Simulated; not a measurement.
# Sb2Te2I2, PBE: a self-consistent calculation at fixed positions

Program: an electronic-structure code (development build), plane waves with its own PAW datasets. The cell matches entry 1008205 of the Crystallography Open Database, at 1.037 times its volume per atom.

## Input

Lengths are in Å, energies in eV and positions fractional. Keys for the starting density, mixing and convergence are left out.

```yaml
crystal:
  lattice:
    - [7.662248, 0.0, 0.0]
    - [0.414106, 6.037791, 3.979349]
    - [-1.192517, -1.028098, 3.979349]
  atoms:
    - { symbol: Sb, position: [0.75337, 0.51507, 0.61913] }
    - { symbol: Sb, position: [0.24663, 0.48493, 0.38087] }
    - { symbol: Te, position: [0.09445, 0.25352, 0.92048] }
    - { symbol: Te, position: [0.90555, 0.74648, 0.07952] }
    - { symbol: I, position: [0.63647, 0.20036, 0.21804] }
    - { symbol: I, position: [0.36353, 0.79964, 0.78196] }
kpoints:
  mp_grid: { grid: [3, 3, 5], shift: [0.0, 0.0, 0.5] }
magnetization:
  spin_polarized: false
scf:
  occupations: { method: gaussian, width: 0.2669 }
  lower_state_search: "off"
hamiltonian:
  pseudopotentials: { kind: paw }
  xc: pbe
basis:
  ecutwfc: 420
```

## Result

- Free energy: -41956.0717 eV per cell, -6992.6786 eV per atom (its zero depends on the PAW datasets)
- Energy extrapolated to zero smearing: -41956.0716 eV per cell
- Valence electrons: 96
- k-points at the start of the run: 23
- Spin: not polarised

Electrons near each atom are the smooth valence density's integral over a sphere (radii in Å: Sb 1.40, Te 1.40, I 1.40). The spheres may overlap, only waves up to 11 Å⁻¹ are summed, and the values aren't ionic charges.

| Atom | Electrons |
|---|---|
| Sb 1 | 12.88 |
| Sb 2 | 12.88 |
| Te 3 | 14.04 |
| Te 4 | 14.04 |
| I 5 | 15.04 |
| I 6 | 15.04 |

Long-wave Fourier components of the smooth valence density, as the integral over the cell of the density times exp(-iG·r), in electrons:

| h k l | d, Å | Re | Im |
|---|---|---|---|
| 1 0 0 | 7.274 | 4.22 | 0.00 |
| 0 1 0 | 6.841 | -17.5 | 0.00 |
| 1 1 0 | 5.410 | -3.30 | 0.00 |
| 1 -1 0 | 4.644 | -9.54 | 0.00 |
| 1 0 -1 | 3.980 | 3.12 | 0.00 |
| 0 1 1 | 3.979 | 3.13 | 0.00 |
| 0 0 1 | 3.888 | 9.32 | 0.00 |
| 1 -1 -1 | 3.885 | 9.32 | 0.00 |
| 2 0 0 | 3.637 | -15.4 | 0.00 |
| 2 1 0 | 3.434 | -22.5 | 0.00 |
| 0 2 0 | 3.421 | -19.9 | 0.00 |
| 1 2 0 | 3.294 | 9.09 | 0.00 |
| 1 1 1 | 3.197 | 31.8 | 0.00 |
| 2 0 -1 | 3.195 | 31.8 | 0.00 |

This state isn't known to be the ground state.
